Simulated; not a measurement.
# NO2Na, r2SCAN: a self-consistent calculation at fixed positions

Program: an electronic-structure code (development build), plane waves with its own PAW datasets. The cell matches entry 1526568 of the Crystallography Open Database, at 1.024 times its volume per atom.

## Input

Lengths are in Å, energies in eV and positions fractional. Keys for the starting density, mixing and convergence are left out.

```yaml
crystal:
  lattice:
    - [-1.83577083, 2.84942682, 2.70929934]
    - [1.83577083, -2.84942682, 2.70929934]
    - [1.83577083, 2.84942682, -2.70929934]
  atoms:
    - { symbol: "N", position: [0.0689, 0.0, 0.0689] }
    - { symbol: O, position: [0.1462, 0.1951, 0.9511] }
    - { symbol: O, position: [0.756, 0.8049, 0.9511] }
    - { symbol: Na, position: [0.5368, 0.0, 0.5368] }
kpoints:
  mp_grid: { grid: [5, 6, 6], shift: [0.0, 0.0, 0.0] }
magnetization:
  spin_polarized: false
scf:
  occupations: { method: fermi_dirac, width: 0.0497 }
  lower_state_search: "off"
hamiltonian:
  pseudopotentials: { kind: paw }
  xc: r2scan
basis:
  ecutwfc: 500
```

## Result

- Free energy: -3009.0855 eV per cell, -752.2714 eV per atom (its zero depends on the PAW datasets)
- Energy extrapolated to zero smearing: -3009.0855 eV per cell
- Valence electrons: 26
- k-points at the start of the run: 92
- Spin: not polarised

Electrons near each atom are the smooth valence density's integral over a sphere (radii in Å: N 1.02, O 0.95, Na 1.40). The spheres may overlap, only waves up to 11 Å⁻¹ are summed, and the values aren't ionic charges.

| Atom | Electrons |
|---|---|
| N 1 | 6.01 |
| O 2 | 5.99 |
| O 3 | 5.99 |
| Na 4 | 8.23 |

Long-wave Fourier components of the smooth valence density, as its integral over the cell times exp(-iG·r), in electrons:

| h k l | d, Å | Re | Im |
|---|---|---|---|
| 0 1 -1 | 3.927 | -0.61 | -1.07 |
| 1 0 0 | 3.927 | -0.61 | 1.07 |
| 0 0 1 | 3.087 | 4.90 | 2.85 |
| 1 -1 0 | 3.087 | 4.89 | 2.85 |
| 0 1 0 | 3.039 | 12.9 | 0.00 |
| 1 0 -1 | 3.039 | 12.9 | 0.00 |
| 1 -1 1 | 2.849 | 14.4 | -0.35 |
| 1 1 -1 | 2.709 | 2.79 | 0.00 |
| 0 1 -2 | 2.079 | 7.69 | 2.81 |
| 1 0 1 | 2.079 | 7.69 | -2.81 |
| 2 -1 0 | 2.079 | 7.69 | -2.81 |
| 1 -2 1 | 2.079 | 7.69 | -2.81 |
| 1 1 0 | 2.036 | -8.08 | -1.14 |
| 1 1 -2 | 2.036 | -8.08 | 1.14 |

This state isn't known to be the ground state.
